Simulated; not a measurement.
# Sn2Se8Cu4Zn2, r2SCAN: a self-consistent calculation at fixed positions

Program: an electronic-structure code (development build), plane waves with its own PAW datasets. The cell is a slab in vacuum. It was generated, and needn't be a real material.

## Input

Lengths are in Å, energies in eV and positions fractional. Keys for the starting density, mixing and convergence are left out.

```yaml
crystal:
  lattice:
    - [6.910101, 0.0, 0.0]
    - [-2.301453, 5.126221, 0.0]
    - [0.0, 0.0, 26.03461681]
  atoms:
    - { symbol: Sn, position: [0.121534, 0.502639, 0.32648839] }
    - { symbol: Sn, position: [0.441008, 0.744125, 0.52438845] }
    - { symbol: Se, position: [0.398929, 0.925747, 0.35391478] }
    - { symbol: Se, position: [0.746688, 0.10115, 0.54334818] }
    - { symbol: Se, position: [0.000555, 0.198009, 0.39158509] }
    - { symbol: Se, position: [0.406479, 0.418318, 0.5879064] }
    - { symbol: Se, position: [0.56749, 0.51436, 0.44676295] }
    - { symbol: Se, position: [0.997181, 0.799674, 0.6503885] }
    - { symbol: Se, position: [0.579745, 0.035247, 0.67351162] }
    - { symbol: Se, position: [0.195442, 0.839469, 0.50131263] }
    - { symbol: Cu, position: [0.901244, 0.447538, 0.47572879] }
    - { symbol: Cu, position: [0.287505, 0.599423, 0.65907965] }
    - { symbol: Cu, position: [0.684676, 0.854356, 0.3829872] }
    - { symbol: Cu, position: [0.066255, 0.029633, 0.58099518] }
    - { symbol: Zn, position: [0.322, 0.206785, 0.41876834] }
    - { symbol: Zn, position: [0.67209, 0.394001, 0.61658647] }
kpoints:
  mp_grid: { grid: [3, 4, 1], shift: [0.0, 0.0, 0.0] }
magnetization:
  spin_polarized: false
scf:
  occupations: { method: fermi_dirac, width: 0.1411 }
  lower_state_search: "off"
hamiltonian:
  pseudopotentials: { kind: paw }
  xc: r2scan
efield:
  axis: 3
  dipole_correction: true
  amplitude: 0.275
basis:
  ecutwfc: 500
```

## Result

- Free energy: -89075.4990 eV per cell, -5567.2187 eV per atom (its zero depends on the PAW datasets)
- Energy extrapolated to zero smearing: -89075.2827 eV per cell
- Valence electrons: 256
- k-points at the start of the run: 7
- Spin: not polarised

Electrons near each atom are the smooth valence density's integral over a sphere (radii in Å: Sn 1.40, Se 1.40, Cu 1.40, Zn 1.40). The spheres may overlap, only waves up to 11 Å⁻¹ are summed, and the values aren't ionic charges.

| Atom | Electrons |
|---|---|
| Sn 1 | 12.33 |
| Sn 2 | 12.90 |
| Se 3 | 15.20 |
| Se 4 | 15.28 |
| Se 5 | 15.38 |
| Se 6 | 15.55 |
| Se 7 | 15.47 |
| Se 8 | 15.04 |
| Se 9 | 14.88 |
| Se 10 | 15.55 |
| Cu 11 | 18.30 |
| Cu 12 | 18.18 |
| Cu 13 | 18.63 |
| Cu 14 | 18.62 |
| Zn 15 | 11.80 |
| Zn 16 | 11.67 |

Long-wave Fourier components of the smooth valence density, as its integral over the cell times exp(-iG·r), in electrons:

| h k l | d, Å | Re | Im |
|---|---|---|---|
| 0 0 1 | 26.035 | -197 | 13.3 |
| 0 0 2 | 13.017 | 67.7 | -13.2 |
| 0 0 3 | 8.678 | 37.2 | 0.46 |
| 0 0 4 | 6.509 | -58.9 | 10.3 |
| 1 0 0 | 6.304 | -9.00 | -13.1 |
| 1 0 1 | 6.127 | 6.93 | 0.67 |
| 1 0 -1 | 6.127 | 3.73 | 10.3 |
| 1 0 2 | 5.674 | -4.51 | 9.91 |
| 1 0 -2 | 5.674 | 9.56 | 8.53 |
| 0 0 5 | 5.207 | 16.9 | -6.16 |
| 1 -1 0 | 5.139 | -12.2 | 21.1 |
| 0 1 0 | 5.126 | 7.76 | 11.1 |
| 1 0 3 | 5.100 | 4.68 | -6.79 |
| 1 0 -3 | 5.100 | -20.9 | -23.3 |

This state isn't known to be the ground state.
